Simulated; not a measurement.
# F4Cl4Sn4, revPBE: a self-consistent calculation at fixed positions

Program: an electronic-structure code (development build), plane waves with its own PAW datasets. The cell matches entry 2107070 of the Crystallography Open Database, at 0.990 times its volume per atom.

## Input

Lengths are in Å, energies in eV and positions fractional. Keys for the starting density, mixing and convergence are left out.

```yaml
crystal:
  lattice:
    - [6.106169, 0.0, 0.0]
    - [0.0, 4.35087, 0.0]
    - [0.0, 0.0, 10.103189]
  atoms:
    - { symbol: F, position: [0.4027, 0.25, 0.5195] }
    - { symbol: F, position: [0.0973, 0.75, 0.0195] }
    - { symbol: F, position: [0.9027, 0.25, 0.9805] }
    - { symbol: F, position: [0.5973, 0.75, 0.4805] }
    - { symbol: Cl, position: [0.3947, 0.25, 0.8638] }
    - { symbol: Cl, position: [0.1053, 0.75, 0.3638] }
    - { symbol: Cl, position: [0.8947, 0.25, 0.6362] }
    - { symbol: Cl, position: [0.6053, 0.75, 0.1362] }
    - { symbol: Sn, position: [0.2122, 0.25, 0.0861] }
    - { symbol: Sn, position: [0.2878, 0.75, 0.5861] }
    - { symbol: Sn, position: [0.7122, 0.25, 0.4139] }
    - { symbol: Sn, position: [0.7878, 0.75, 0.9139] }
kpoints:
  mp_grid: { grid: [3, 4, 2], shift: [0.0, 0.5, 0.0] }
magnetization:
  spin_polarized: false
scf:
  occupations: { method: fermi_dirac }
  lower_state_search: "off"
hamiltonian:
  pseudopotentials: { kind: paw }
  xc: revpbe
basis:
  ecutwfc: 420
```

## Result

- Free energy: -31697.7680 eV per cell, -2641.4807 eV per atom (its zero depends on the PAW datasets)
- Energy extrapolated to zero smearing: -31697.7680 eV per cell
- Valence electrons: 112
- k-points at the start of the run: 8
- Spin: not polarised

Electrons near each atom are the smooth valence density's integral over a sphere (radii in Å: F 0.96, Cl 1.28, Sn 1.40). The spheres may overlap, only waves up to 11 Å⁻¹ are summed, and the values aren't ionic charges.

| Atom | Electrons |
|---|---|
| F 1 | 6.72 |
| F 2 | 6.72 |
| F 3 | 6.72 |
| F 4 | 6.72 |
| Cl 5 | 6.23 |
| Cl 6 | 6.23 |
| Cl 7 | 6.23 |
| Cl 8 | 6.23 |
| Sn 9 | 12.02 |
| Sn 10 | 12.02 |
| Sn 11 | 12.02 |
| Sn 12 | 12.02 |

Long-wave Fourier components of the smooth valence density, as its integral over the cell times exp(-iG·r), in electrons:

| h k l | d, Å | Re | Im |
|---|---|---|---|
| 1 0 1 | 5.226 | 18.3 | 0.00 |
| 1 0 -1 | 5.226 | 18.3 | 0.00 |
| 0 0 2 | 5.052 | 42.4 | 0.00 |
| 0 1 1 | 3.996 | -2.94 | 0.00 |
| 0 1 -1 | 3.996 | 2.94 | 0.00 |
| 1 0 2 | 3.892 | -25.2 | 0.00 |
| 1 0 -2 | 3.892 | 25.2 | 0.00 |
| 1 1 1 | 3.344 | -22.7 | 0.00 |
| 1 1 -1 | 3.344 | -22.7 | 0.00 |
| 1 -1 1 | 3.344 | 22.7 | 0.00 |
| 1 -1 -1 | 3.344 | 22.7 | 0.00 |
| 2 0 0 | 3.053 | -18.4 | 0.00 |
| 1 0 3 | 2.949 | 25.2 | 0.00 |
| 1 0 -3 | 2.949 | 25.2 | 0.00 |

This state isn't known to be the ground state.
